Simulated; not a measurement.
# Y4Os4Cl4, LDA: a self-consistent calculation at fixed positions

Program: an electronic-structure code (development build), plane waves with its own PAW datasets. The cell is a known structure type with other elements put in, at an estimated volume. It was generated, and needn't be a real material.

## Input

Lengths are in Å, energies in eV and positions fractional. Keys for the starting density, mixing and convergence are left out.

```yaml
crystal:
  lattice:
    - [7.455455, 0.0, 0.0]
    - [0.0, 3.843251, 0.0]
    - [0.0, 0.0, 9.611254]
  atoms:
    - { symbol: "Y", position: [0.8214, 0.25, 0.9514] }
    - { symbol: "Y", position: [0.6786, 0.75, 0.4514] }
    - { symbol: "Y", position: [0.3214, 0.25, 0.5486] }
    - { symbol: "Y", position: [0.1786, 0.75, 0.0486] }
    - { symbol: Os, position: [0.13966, 0.25, 0.8677] }
    - { symbol: Os, position: [0.36034, 0.75, 0.3677] }
    - { symbol: Os, position: [0.63966, 0.25, 0.6323] }
    - { symbol: Os, position: [0.86034, 0.75, 0.1323] }
    - { symbol: Cl, position: [0.5194, 0.25, 0.1927] }
    - { symbol: Cl, position: [0.9806, 0.75, 0.6927] }
    - { symbol: Cl, position: [0.0194, 0.25, 0.3073] }
    - { symbol: Cl, position: [0.4806, 0.75, 0.8073] }
kpoints:
  mp_grid: { grid: [3, 5, 2], shift: [0.0, 0.0, 0.5] }
magnetization:
  spin_polarized: false
scf:
  occupations: { method: fermi_dirac }
  lower_state_search: "off"
hamiltonian:
  pseudopotentials: { kind: paw }
  xc: lda
basis:
  ecutwfc: 420
```

## Result

- Free energy: -63624.0494 eV per cell, -5302.0041 eV per atom (its zero depends on the PAW datasets)
- Energy extrapolated to zero smearing: -63623.7093 eV per cell
- Valence electrons: 136
- k-points at the start of the run: 6
- Spin: not polarised

Electrons near each atom are the smooth valence density's integral over a sphere (radii in Å: Y 1.40, Os 1.40, Cl 1.28). The spheres may overlap, only waves up to 11 Å⁻¹ are summed, and the values aren't ionic charges.

| Atom | Electrons |
|---|---|
| Y 1 | 9.32 |
| Y 2 | 9.32 |
| Y 3 | 9.32 |
| Y 4 | 9.32 |
| Os 5 | 14.90 |
| Os 6 | 14.90 |
| Os 7 | 14.90 |
| Os 8 | 14.90 |
| Cl 9 | 6.08 |
| Cl 10 | 6.08 |
| Cl 11 | 6.08 |
| Cl 12 | 6.08 |

Long-wave Fourier components of the smooth valence density, as its integral over the cell times exp(-iG·r), in electrons:

| h k l | d, Å | Re | Im |
|---|---|---|---|
| 1 0 1 | 5.891 | 30.3 | 0.00 |
| 1 0 -1 | 5.891 | 30.3 | 0.00 |
| 0 0 2 | 4.806 | 5.85 | 0.00 |
| 1 0 2 | 4.039 | 22.8 | 0.00 |
| 1 0 -2 | 4.039 | -22.8 | 0.00 |
| 2 0 0 | 3.728 | -6.77 | 0.00 |
| 0 1 1 | 3.568 | 23.1 | 0.00 |
| 0 1 -1 | 3.568 | -23.1 | 0.00 |
| 2 0 1 | 3.475 | 20.6 | 0.00 |
| 2 0 -1 | 3.475 | -20.6 | 0.00 |
| 1 1 1 | 3.219 | -0.18 | 0.00 |
| 1 1 -1 | 3.219 | -0.18 | 0.00 |
| 1 -1 1 | 3.219 | 0.18 | 0.00 |
| 1 -1 -1 | 3.219 | 0.18 | 0.00 |

This state isn't known to be the ground state.
